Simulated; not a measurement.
# Re2O12Mg2Sr4, PBE: a self-consistent calculation at fixed positions

Program: an electronic-structure code (development build), plane waves with its own PAW datasets. The cell is a slab in vacuum. It was generated, and needn't be a real material.

## Input

Lengths are in Å, energies in eV and positions fractional. Keys for the starting density, mixing and convergence are left out.

```yaml
crystal:
  lattice:
    - [5.677146, 0.0, 0.0]
    - [0.034505, 5.42332, 0.0]
    - [0.0, 0.0, 22.59710495]
  atoms:
    - { symbol: Re, position: [0.364703, 0.363497, 0.45269884] }
    - { symbol: Re, position: [0.870063, 0.871619, 0.62862787] }
    - { symbol: O, position: [0.629147, 0.634163, 0.45468342] }
    - { symbol: O, position: [0.134707, 0.102359, 0.62883111] }
    - { symbol: O, position: [0.61479, 0.122125, 0.45851485] }
    - { symbol: O, position: [0.084301, 0.610432, 0.63330671] }
    - { symbol: O, position: [0.137092, 0.12092, 0.45566101] }
    - { symbol: O, position: [0.642322, 0.617506, 0.63072751] }
    - { symbol: O, position: [0.138612, 0.614081, 0.46071779] }
    - { symbol: O, position: [0.629758, 0.108329, 0.63253824] }
    - { symbol: Mg, position: [0.883351, 0.879001, 0.45444994] }
    - { symbol: Mg, position: [0.38235, 0.359649, 0.63159088] }
    - { symbol: O, position: [0.373862, 0.370771, 0.36669329] }
    - { symbol: O, position: [0.881064, 0.864383, 0.54281549] }
    - { symbol: O, position: [0.891921, 0.891751, 0.37633737] }
    - { symbol: O, position: [0.377063, 0.370881, 0.54021025] }
    - { symbol: Sr, position: [0.885637, 0.382707, 0.36942031] }
    - { symbol: Sr, position: [0.407378, 0.873811, 0.5431044] }
    - { symbol: Sr, position: [0.366788, 0.879915, 0.37004852] }
    - { symbol: Sr, position: [0.896814, 0.347074, 0.5470618] }
kpoints:
  mp_grid: { grid: [3, 4, 1], shift: [0.5, 0.0, 0.0] }
magnetization:
  spin_polarized: false
scf:
  occupations: { method: fermi_dirac }
hamiltonian:
  pseudopotentials: { kind: paw }
  xc: pbe
basis:
  ecutwfc: 420
```

## Result

- Free energy: -46583.4014 eV per cell, -2329.1701 eV per atom (its zero depends on the PAW datasets)
- Energy extrapolated to zero smearing: -46583.2379 eV per cell
- Valence electrons: 162
- k-points at the start of the run: 7
- Spin: not polarised

Electrons near each atom are the smooth valence density's integral over a sphere (radii in Å: Re 1.40, O 0.95, Mg 1.40, Sr 1.40). The spheres may overlap, only waves up to 11 Å⁻¹ are summed, and the values aren't ionic charges.

| Atom | Electrons |
|---|---|
| Re 1 | 14.64 |
| Re 2 | 14.50 |
| O 3 | 5.67 |
| O 4 | 5.69 |
| O 5 | 5.74 |
| O 6 | 5.70 |
| O 7 | 5.80 |
| O 8 | 5.71 |
| O 9 | 5.76 |
| O 10 | 5.74 |
| Mg 11 | 10.71 |
| Mg 12 | 9.65 |
| O 13 | 5.67 |
| O 14 | 5.71 |
| O 15 | 5.64 |
| O 16 | 5.72 |
| Sr 17 | 8.00 |
| Sr 18 | 8.06 |
| Sr 19 | 8.01 |
| Sr 20 | 8.06 |

Long-wave Fourier components of the smooth valence density, as its integral over the cell times exp(-iG·r), in electrons:

| h k l | d, Å | Re | Im |
|---|---|---|---|
| 0 0 1 | 22.597 | -132 | 7.81 |
| 0 0 2 | 11.299 | 61.3 | -7.58 |
| 0 0 3 | 7.532 | 7.51 | -3.00 |
| 1 0 0 | 5.677 | 1.68 | -0.34 |
| 0 0 4 | 5.649 | -38.5 | 18.7 |
| 1 0 1 | 5.506 | -5.97 | 3.44 |
| 1 0 -1 | 5.506 | 4.64 | -1.30 |
| 0 1 0 | 5.423 | 3.07 | -1.49 |
| 0 1 1 | 5.274 | -5.00 | 4.14 |
| 0 1 -1 | 5.274 | 0.44 | -0.78 |
| 1 0 2 | 5.073 | 5.83 | -6.07 |
| 1 0 -2 | 5.073 | -9.12 | 0.67 |
| 0 1 2 | 4.889 | 4.02 | -5.42 |
| 0 1 -2 | 4.889 | -3.27 | 1.36 |

This state isn't known to be the ground state.
